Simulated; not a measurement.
# Ag6Sb2, a composed functional: a self-consistent calculation at fixed positions

Program: an electronic-structure code (development build), plane waves with its own PAW datasets. The cell is a known structure type with other elements put in, at an estimated volume, with no exact symmetry. It was generated, and needn't be a real material.

## Input

Lengths are in Å, energies in eV and positions fractional. Keys for the starting density, mixing and convergence are left out.

```yaml
crystal:
  lattice:
    - [5.98657068, 0.03637344, -0.02110284]
    - [0.02945158, 4.82287102, -0.01013284]
    - [-0.01846062, -0.01094805, 5.21122857]
  atoms:
    - { symbol: Ag, position: [0.258633, 0.005662, 0.836962] }
    - { symbol: Ag, position: [0.757686, 0.000243, 0.841913] }
    - { symbol: Ag, position: [0.755008, 0.493203, 0.171249] }
    - { symbol: Ag, position: [0.249778, 0.50763, 0.155993] }
    - { symbol: Sb, position: [0.991891, 0.017279, 0.321605] }
    - { symbol: Sb, position: [0.49875, 0.492432, 0.663887] }
    - { symbol: Ag, position: [0.998913, 0.497807, 0.674537] }
    - { symbol: Ag, position: [0.500563, 0.003877, 0.322787] }
kpoints:
  mp_grid: { grid: [3, 4, 4], shift: [0.0, 0.0, 0.0] }
magnetization:
  spin_polarized: false
scf:
  occupations: { method: tetrahedron }
  lower_state_search: "off"
hamiltonian:
  pseudopotentials: { kind: paw }
  xc: { exchange: { slater: 0.28, rpw86: 0.72 }, correlation: lyp }
basis:
  ecutwfc: 420
```

## Result

- Free energy: -58328.2663 eV per cell, -7291.0333 eV per atom (its zero depends on the PAW datasets)
- Valence electrons: 144
- k-points at the start of the run: 26
- Spin: not polarised

Electrons near each atom are the smooth valence density's integral over a sphere (radii in Å: Ag 1.40, Sb 1.40). The spheres may overlap, only waves up to 11 Å⁻¹ are summed, and the values aren't ionic charges.

| Atom | Electrons |
|---|---|
| Ag 1 | 18.10 |
| Ag 2 | 18.11 |
| Ag 3 | 18.13 |
| Ag 4 | 18.10 |
| Sb 5 | 13.17 |
| Sb 6 | 13.15 |
| Ag 7 | 18.09 |
| Ag 8 | 18.10 |

Long-wave Fourier components of the smooth valence density, as its integral over the cell times exp(-iG·r), in electrons:

| h k l | d, Å | Re | Im |
|---|---|---|---|
| 1 0 0 | 5.986 | 0.44 | 0.72 |
| 0 0 1 | 5.211 | 8.03 | -0.95 |
| 0 1 0 | 4.823 | -0.04 | -2.97 |
| 1 0 -1 | 3.944 | -0.64 | -8.17 |
| 1 0 1 | 3.917 | 2.33 | 5.99 |
| 1 1 0 | 3.778 | -7.86 | 0.11 |
| 1 -1 0 | 3.733 | -9.59 | 1.04 |
| 0 1 -1 | 3.547 | 1.76 | -4.27 |
| 0 1 1 | 3.532 | 1.29 | 5.82 |
| 1 1 -1 | 3.070 | 3.88 | 2.71 |
| 1 1 1 | 3.048 | 2.28 | -0.03 |
| 1 -1 -1 | 3.037 | 1.48 | -0.43 |
| 1 -1 1 | 3.033 | 3.24 | 2.48 |
| 2 0 0 | 2.993 | -7.37 | 4.47 |

This state isn't known to be the ground state.
